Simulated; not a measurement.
# Cu2S4ZnSn, PBE +U with spin-orbit coupling: a self-consistent calculation at fixed positions

Program: an electronic-structure code (development build), plane waves with its own PAW datasets. The cell is a crystal's, with a point defect. It was generated, and needn't be a real material.

## Input

Lengths are in Å, energies in eV and positions fractional. Keys for the starting density, mixing and convergence are left out.

```yaml
crystal:
  lattice:
    - [0.041293, 5.357422, -0.005213]
    - [5.416753, 0.041293, -0.106295]
    - [2.835135, 2.704562, -5.679893]
  atoms:
    - { symbol: Cu, position: [0.01508, 0.005341, 0.99392], spin: 1, spin_axis: [0.41087, 0.39195, -0.82314] }
    - { symbol: S, position: [0.748564, 0.24951, 0.499996] }
    - { symbol: Zn, position: [0.246314, 0.752647, 0.489982] }
    - { symbol: Sn, position: [0.48419, 0.496155, 0.997756] }
    - { symbol: S, position: [0.37435, 0.882476, 0.740593] }
    - { symbol: S, position: [0.107092, 0.115791, 0.256299] }
    - { symbol: Cu, position: [0.88707, 0.367139, 0.745532], spin: -1, spin_axis: [0.41087, 0.39195, -0.82314] }
    - { symbol: S, position: [0.615222, 0.619235, 0.262464] }
kpoints:
  mp_grid: { grid: [4, 4, 3], shift: [0.0, 0.0, 0.5] }
magnetization:
  noncollinear: true
  spin_orbit: true
scf:
  occupations: { method: fermi_dirac, width: 0.0208 }
hamiltonian:
  pseudopotentials: { kind: paw_fr }
  xc: pbe
  hubbard:
    projectors: all-electron-ortho-atomic
    sites: [{ species: Cu, l: d, u_eff: 1.92 }]
basis:
  ecutwfc: 420
```

## Result

- Free energy: -26202.1862 eV per cell, -3275.2733 eV per atom (its zero depends on the PAW datasets)
- Energy extrapolated to zero smearing: -26202.1835 eV per cell
- Valence electrons: 88
- k-points at the start of the run: 48
- Spin: spinor wavefunctions, with every site's spin moment under 0.01 μB

Electrons near each atom are the smooth valence density's integral over a sphere (radii in Å: Cu 1.40, S 1.32, Zn 1.40, Sn 1.40). The spheres may overlap, only waves up to 11 Å⁻¹ are summed, and the values aren't ionic charges.

| Atom | Electrons |
|---|---|
| Cu 1 | 18.54 |
| S 2 | 5.29 |
| Zn 3 | 11.43 |
| Sn 4 | 12.45 |
| S 5 | 5.44 |
| S 6 | 5.45 |
| Cu 7 | 18.63 |
| S 8 | 5.38 |

Eigenvalues of the Hubbard occupation matrices (spin and orbital together):

- Cu 1 3d: 0.97 0.97 0.98 0.98 0.98 0.98 0.99 0.99 0.99 0.99
- Cu 7 3d: 0.97 0.97 0.98 0.98 0.98 0.98 0.99 0.99 0.99 0.99

Long-wave Fourier components of the smooth valence density, as its integral over the cell times exp(-iG·r), in electrons:

| h k l | d, Å | Re | Im |
|---|---|---|---|
| 0 0 1 | 5.621 | 12.5 | 13.0 |
| 0 1 1 | 4.952 | 16.5 | -14.6 |
| 1 0 1 | 4.839 | -2.66 | 13.2 |
| 1 0 0 | 4.833 | 16.2 | -0.42 |
| 0 1 0 | 4.806 | -1.97 | -4.52 |
| 1 1 1 | 3.837 | 25.0 | -1.31 |
| 1 -1 0 | 3.779 | 0.30 | 1.40 |
| 1 1 2 | 3.212 | 34.2 | 25.4 |
| 1 -1 -1 | 3.174 | 36.5 | 22.0 |
| 0 1 2 | 3.138 | 12.8 | 15.2 |
| 1 1 0 | 3.128 | 34.5 | -23.9 |
| 1 -1 1 | 3.099 | 33.0 | -21.7 |
| 1 0 2 | 3.073 | -1.43 | -15.4 |
| 1 0 -1 | 3.068 | 14.1 | -6.17 |

This state isn't known to be the ground state.
